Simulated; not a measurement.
# CaC2, r2SCAN: a self-consistent calculation at fixed positions

Program: an electronic-structure code (development build), plane waves with its own PAW datasets. The cell is a known structure type with other elements put in, at an estimated volume. It was generated, and needn't be a real material.

## Input

Lengths are in Å, energies in eV and positions fractional. Keys for the starting density, mixing and convergence are left out.

```yaml
crystal:
  lattice:
    - [0.0, 3.658887, 0.0]
    - [3.658887, 0.0, 0.0]
    - [1.829444, 1.829444, -3.078775]
  atoms:
    - { symbol: Ca, position: [0.0, 0.0, 0.0] }
    - { symbol: C, position: [0.3951, 0.3951, 0.2098] }
    - { symbol: C, position: [0.6049, 0.6049, 0.7902] }
kpoints:
  mp_grid: { grid: [6, 6, 6], shift: [0.0, 0.0, 0.5] }
magnetization:
  spin_polarized: false
scf:
  occupations: { method: fermi_dirac }
  lower_state_search: "off"
hamiltonian:
  pseudopotentials: { kind: paw }
  xc: r2scan
basis:
  ecutwfc: 500
```

## Result

- Free energy: -2325.1234 eV per cell, -775.0411 eV per atom (its zero depends on the PAW datasets)
- Energy extrapolated to zero smearing: -2325.1233 eV per cell
- Valence electrons: 18
- k-points at the start of the run: 28
- Spin: not polarised

Electrons near each atom are the smooth valence density's integral over a sphere (radii in Å: Ca 1.40, C 1.06). The spheres may overlap, only waves up to 11 Å⁻¹ are summed, and the values aren't ionic charges.

| Atom | Electrons |
|---|---|
| Ca 1 | 8.58 |
| C 2 | 4.21 |
| C 3 | 4.21 |

Long-wave Fourier components of the smooth valence density, as its integral over the cell times exp(-iG·r), in electrons:

| h k l | d, Å | Re | Im |
|---|---|---|---|
| 0 1 1 | 3.146 | 1.92 | 0.00 |
| 1 0 0 | 3.146 | 1.92 | 0.00 |
| 1 0 1 | 3.146 | 1.92 | 0.00 |
| 0 1 0 | 3.146 | 1.92 | 0.00 |
| 0 0 1 | 3.079 | 6.83 | 0.00 |
| 1 1 1 | 2.587 | 9.01 | 0.00 |
| 1 -1 0 | 2.587 | 9.01 | 0.00 |
| 1 1 2 | 1.981 | 4.07 | 0.00 |
| 1 1 0 | 1.981 | 4.07 | 0.00 |
| 1 -1 -1 | 1.981 | 4.07 | 0.00 |
| 1 -1 1 | 1.981 | 4.07 | 0.00 |
| 0 2 1 | 1.829 | 5.12 | 0.00 |
| 2 0 1 | 1.829 | 5.12 | 0.00 |
| 0 1 2 | 1.790 | 3.54 | 0.00 |

This state isn't known to be the ground state.
